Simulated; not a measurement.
# O8Bi2Eu6, r2SCAN: a self-consistent calculation at fixed positions

Program: an electronic-structure code (development build), plane waves with its own PAW datasets. The cell is a known structure type with other elements put in, then strained and with its atoms displaced. It was generated, and needn't be a real material.

## Input

Lengths are in Å, energies in eV and positions fractional. Keys for the starting density, mixing and convergence are left out.

```yaml
crystal:
  lattice:
    - [6.259404, 0.110227, -0.286548]
    - [0.125716, 7.452108, -0.023321]
    - [-2.303608, -0.054534, 5.794456]
  atoms:
    - { symbol: O, position: [0.196948, 0.080797, 0.976701] }
    - { symbol: O, position: [0.813453, 0.08408, 0.512611] }
    - { symbol: O, position: [0.770188, 0.920313, 0.986451] }
    - { symbol: O, position: [0.237321, 0.912378, 0.488085] }
    - { symbol: Bi, position: [0.010901, 0.137683, 0.228882] }
    - { symbol: Bi, position: [0.001219, 0.875054, 0.757071] }
    - { symbol: O, position: [0.23862, 0.345174, 0.486088] }
    - { symbol: O, position: [0.755675, 0.351326, 0.986104] }
    - { symbol: O, position: [0.752198, 0.648034, 0.498648] }
    - { symbol: O, position: [0.225134, 0.675918, 0.955766] }
    - { symbol: Eu, position: [0.99682, 0.599837, 0.254106] }
    - { symbol: Eu, position: [0.009095, 0.372773, 0.764047] }
    - { symbol: Eu, position: [0.525538, 0.872139, 0.290719] }
    - { symbol: Eu, position: [0.499474, 0.142769, 0.771624] }
    - { symbol: Eu, position: [0.484886, 0.380157, 0.206999] }
    - { symbol: Eu, position: [0.516059, 0.609668, 0.779192] }
kpoints:
  mp_grid: { grid: [3, 3, 3], shift: [0.5, 0.0, 0.5] }
magnetization:
  spin_polarized: false
scf:
  occupations: { method: gaussian, width: 0.01 }
hamiltonian:
  pseudopotentials: { kind: paw }
  xc: r2scan
basis:
  ecutwfc: 500
```

## Result

- Free energy: -82018.0116 eV per cell, -5126.1257 eV per atom (its zero depends on the PAW datasets)
- Energy extrapolated to zero smearing: -82018.0115 eV per cell
- Valence electrons: 180
- k-points at the start of the run: 14
- Spin: not polarised

Electrons near each atom are the smooth valence density's integral over a sphere (radii in Å: O 0.95, Bi 1.40, Eu 1.40). The spheres may overlap, only waves up to 11 Å⁻¹ are summed, and the values aren't ionic charges.

| Atom | Electrons |
|---|---|
| O 1 | 5.72 |
| O 2 | 5.67 |
| O 3 | 5.65 |
| O 4 | 5.61 |
| Bi 5 | 12.81 |
| Bi 6 | 13.04 |
| O 7 | 5.66 |
| O 8 | 5.73 |
| O 9 | 5.66 |
| O 10 | 5.71 |
| Eu 11 | 14.83 |
| Eu 12 | 14.85 |
| Eu 13 | 14.86 |
| Eu 14 | 14.91 |
| Eu 15 | 14.89 |
| Eu 16 | 14.85 |

Long-wave Fourier components of the smooth valence density, as its integral over the cell times exp(-iG·r), in electrons:

| h k l | d, Å | Re | Im |
|---|---|---|---|
| 0 1 0 | 7.449 | -0.54 | -3.93 |
| 1 0 0 | 5.709 | 3.08 | 0.76 |
| 0 0 1 | 5.683 | 7.42 | 3.44 |
| 1 0 -1 | 5.249 | -1.21 | 0.10 |
| 1 1 0 | 4.598 | -2.35 | -1.67 |
| 0 1 -1 | 4.527 | -6.44 | -7.28 |
| 0 1 1 | 4.510 | -1.57 | -4.79 |
| 1 -1 0 | 4.467 | 5.29 | 1.76 |
| 1 1 -1 | 4.355 | 13.0 | -3.30 |
| 1 -1 -1 | 4.229 | -4.31 | -4.75 |
| 0 2 0 | 3.724 | 4.11 | 1.97 |
| 1 0 1 | 3.390 | -1.03 | 0.11 |
| 1 2 0 | 3.163 | 4.82 | 0.34 |
| 0 2 -1 | 3.121 | -5.08 | 1.20 |

This state isn't known to be the ground state.
